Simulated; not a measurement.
# Na2P2Hg, PBE: a self-consistent calculation at fixed positions

Program: an electronic-structure code (development build), plane waves with its own PAW datasets. The cell is a known structure type with other elements put in, then strained and with its atoms displaced. It was generated, and needn't be a real material.

## Input

Lengths are in Å, energies in eV and positions fractional. Keys for the starting density, mixing and convergence are left out.

```yaml
crystal:
  lattice:
    - [-0.05604, 3.766291, 0.058916]
    - [3.728277, -0.05604, 0.02321]
    - [1.79092, 1.740395, -7.43544]
  atoms:
    - { symbol: Na, position: [0.41691, 0.359832, 0.316709] }
    - { symbol: Na, position: [0.681063, 0.690362, 0.683663] }
    - { symbol: P, position: [0.185252, 0.181917, 0.732633] }
    - { symbol: P, position: [0.818326, 0.897351, 0.331412] }
    - { symbol: Hg, position: [0.021224, 0.999812, 0.016788] }
kpoints:
  mp_grid: { grid: [5, 5, 3], shift: [0.5, 0.5, 0.0] }
magnetization:
  spin_polarized: false
scf:
  occupations: { method: fermi_dirac }
  lower_state_search: "off"
hamiltonian:
  pseudopotentials: { kind: paw }
  xc: pbe
basis:
  ecutwfc: 420
```

## Result

- Free energy: -18295.8683 eV per cell, -3659.1737 eV per atom (its zero depends on the PAW datasets)
- Energy extrapolated to zero smearing: -18295.8258 eV per cell
- Valence electrons: 48
- k-points at the start of the run: 38
- Spin: not polarised

Electrons near each atom are the smooth valence density's integral over a sphere (radii in Å: Na 1.40, P 1.39, Hg 1.40). The spheres may overlap, only waves up to 11 Å⁻¹ are summed, and the values aren't ionic charges.

| Atom | Electrons |
|---|---|
| Na 1 | 8.59 |
| Na 2 | 8.53 |
| P 3 | 4.75 |
| P 4 | 4.48 |
| Hg 5 | 18.92 |

Long-wave Fourier components of the smooth valence density, as its integral over the cell times exp(-iG·r), in electrons:

| h k l | d, Å | Re | Im |
|---|---|---|---|
| 0 0 1 | 7.473 | 8.79 | -1.39 |
| 0 0 2 | 3.737 | 0.48 | -1.29 |
| 1 0 0 | 3.677 | 7.16 | 1.02 |
| 0 1 0 | 3.627 | 10.2 | 0.38 |
| 1 0 1 | 3.623 | 12.1 | -2.46 |
| 0 1 1 | 3.605 | 8.49 | -1.40 |
| 1 0 -1 | 3.049 | 21.1 | -4.89 |
| 0 1 -1 | 3.003 | 22.2 | -0.58 |
| 0 1 2 | 2.966 | 22.2 | -2.61 |
| 1 0 2 | 2.959 | 21.5 | -7.02 |
| 1 -1 0 | 2.689 | 25.9 | -2.74 |
| 1 1 1 | 2.609 | 23.8 | -9.17 |
| 1 -1 -1 | 2.541 | 6.98 | -0.47 |
| 1 -1 1 | 2.520 | 3.04 | -1.40 |

This state isn't known to be the ground state.
